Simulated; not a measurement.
# Pb4S4Se, r2SCAN: a self-consistent calculation at fixed positions

Program: an electronic-structure code (development build), plane waves with its own PAW datasets. The cell is a crystal's, with a point defect. It was generated, and needn't be a real material.

## Input

Lengths are in Å, energies in eV and positions fractional. Keys for the starting density, mixing and convergence are left out.

```yaml
crystal:
  lattice:
    - [-5.92672, 3.041763, 3.052634]
    - [2.943768, -3.02698, 6.051302]
    - [2.941126, 3.006309, -0.009015]
  atoms:
    - { symbol: Pb, position: [0.999538, 0.009491, 0.951703] }
    - { symbol: Pb, position: [0.024489, 0.536231, 0.498966] }
    - { symbol: Pb, position: [0.500513, 0.735919, 0.232367] }
    - { symbol: Pb, position: [0.525423, 0.258959, 0.809471] }
    - { symbol: S, position: [0.258914, 0.369393, 0.13079] }
    - { symbol: S, position: [0.246828, 0.875022, 0.594385] }
    - { symbol: S, position: [0.763318, 0.126149, 0.353465] }
    - { symbol: S, position: [0.739564, 0.629163, 0.880036] }
    - { symbol: Se, position: [0.642187, 0.467457, 0.192423] }
kpoints:
  mp_grid: { grid: [3, 3, 5], shift: [0.0, 0.0, 0.5] }
magnetization:
  spin_polarized: false
scf:
  occupations: { method: fermi_dirac }
  lower_state_search: "off"
hamiltonian:
  pseudopotentials: { kind: paw }
  xc: r2scan
basis:
  ecutwfc: 500
```

## Result

- Free energy: -56781.1868 eV per cell, -6309.0208 eV per atom (its zero depends on the PAW datasets)
- Energy extrapolated to zero smearing: -56781.1825 eV per cell
- Valence electrons: 96
- k-points at the start of the run: 23
- Spin: not polarised

Electrons near each atom are the smooth valence density's integral over a sphere (radii in Å: Pb 1.40, S 1.32, Se 1.40). The spheres may overlap, only waves up to 11 Å⁻¹ are summed, and the values aren't ionic charges.

| Atom | Electrons |
|---|---|
| Pb 1 | 11.85 |
| Pb 2 | 11.93 |
| Pb 3 | 12.06 |
| Pb 4 | 12.38 |
| S 5 | 5.28 |
| S 6 | 5.26 |
| S 7 | 5.29 |
| S 8 | 5.76 |
| Se 9 | 16.31 |

Long-wave Fourier components of the smooth valence density, as its integral over the cell times exp(-iG·r), in electrons:

| h k l | d, Å | Re | Im |
|---|---|---|---|
| 0 1 0 | 7.281 | -15.6 | -1.14 |
| 1 0 0 | 6.963 | -9.30 | 11.5 |
| 1 -1 0 | 5.496 | 7.05 | -12.3 |
| 1 1 0 | 4.669 | 14.7 | -5.69 |
| 0 0 1 | 4.043 | 8.35 | -10.9 |
| 1 0 -1 | 4.008 | -15.8 | -4.11 |
| 0 2 0 | 3.640 | 9.91 | -0.57 |
| 0 1 -1 | 3.627 | -2.27 | -19.6 |
| 1 -1 -1 | 3.563 | 12.6 | -0.54 |
| 2 0 0 | 3.482 | 17.7 | -16.5 |
| 1 -2 0 | 3.464 | 17.2 | 13.3 |
| 1 1 -1 | 3.462 | 30.1 | 1.87 |
| 0 1 1 | 3.448 | 13.2 | 7.56 |
| 2 -1 0 | 3.360 | 4.92 | 11.9 |

This state isn't known to be the ground state.
